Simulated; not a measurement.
# Cu2Na2Te2, r2SCAN: a self-consistent calculation at fixed positions

Program: an electronic-structure code (development build), plane waves with its own PAW datasets. The cell is disordered. It was generated, and needn't be a real material.

## Input

Lengths are in Å, energies in eV and positions fractional. Keys for the starting density, mixing and convergence are left out.

```yaml
crystal:
  lattice:
    - [6.05191, -0.382417, -0.656219]
    - [-0.349565, 4.029384, 0.049848]
    - [0.450115, -0.05461, 6.372502]
  atoms:
    - { symbol: Cu, position: [0.635025, 0.966024, 0.710546] }
    - { symbol: Cu, position: [0.867664, 0.518147, 0.929566] }
    - { symbol: Na, position: [0.358281, 0.39911, 0.467536] }
    - { symbol: Na, position: [0.881957, 0.619075, 0.39916] }
    - { symbol: Te, position: [0.195086, 0.091365, 0.882926] }
    - { symbol: Te, position: [0.57908, 0.014826, 0.145777] }
kpoints:
  mp_grid: { grid: [3, 5, 3], shift: [0.0, 0.0, 0.0] }
magnetization:
  spin_polarized: false
scf:
  occupations: { method: fermi_dirac }
  lower_state_search: "off"
hamiltonian:
  pseudopotentials: { kind: paw }
  xc: r2scan
basis:
  ecutwfc: 500
```

## Result

- Free energy: -30228.9136 eV per cell, -5038.1523 eV per atom (its zero depends on the PAW datasets)
- Energy extrapolated to zero smearing: -30228.8794 eV per cell
- Valence electrons: 88
- k-points at the start of the run: 23
- Spin: not polarised

Electrons near each atom are the smooth valence density's integral over a sphere (radii in Å: Cu 1.40, Na 1.40, Te 1.40). The spheres may overlap, only waves up to 11 Å⁻¹ are summed, and the values aren't ionic charges.

| Atom | Electrons |
|---|---|
| Cu 1 | 18.14 |
| Cu 2 | 18.15 |
| Na 3 | 8.27 |
| Na 4 | 8.24 |
| Te 5 | 14.03 |
| Te 6 | 14.11 |

Long-wave Fourier components of the smooth valence density, as the integral over the cell of the density times exp(-iG·r), in electrons:

| h k l | d, Å | Re | Im |
|---|---|---|---|
| 0 0 1 | 6.384 | 16.1 | 16.8 |
| 1 0 0 | 6.027 | -6.45 | 19.2 |
| 1 0 -1 | 4.467 | 12.8 | 1.34 |
| 1 0 1 | 4.302 | 6.39 | 7.72 |
| 0 1 0 | 3.999 | 9.70 | -1.42 |
| 1 -1 0 | 3.589 | -11.8 | -6.59 |
| 0 1 -1 | 3.401 | 3.72 | -13.5 |
| 0 1 1 | 3.377 | 5.76 | 6.02 |
| 0 0 2 | 3.192 | 2.88 | 13.7 |
| 1 -1 -1 | 3.149 | -7.70 | -12.9 |
| 1 1 0 | 3.124 | -39.8 | 1.76 |
| 1 -1 1 | 3.108 | -15.8 | -11.7 |
| 2 0 0 | 3.013 | -6.19 | -0.66 |
| 1 0 -2 | 2.866 | 7.21 | -33.5 |

This state isn't known to be the ground state.
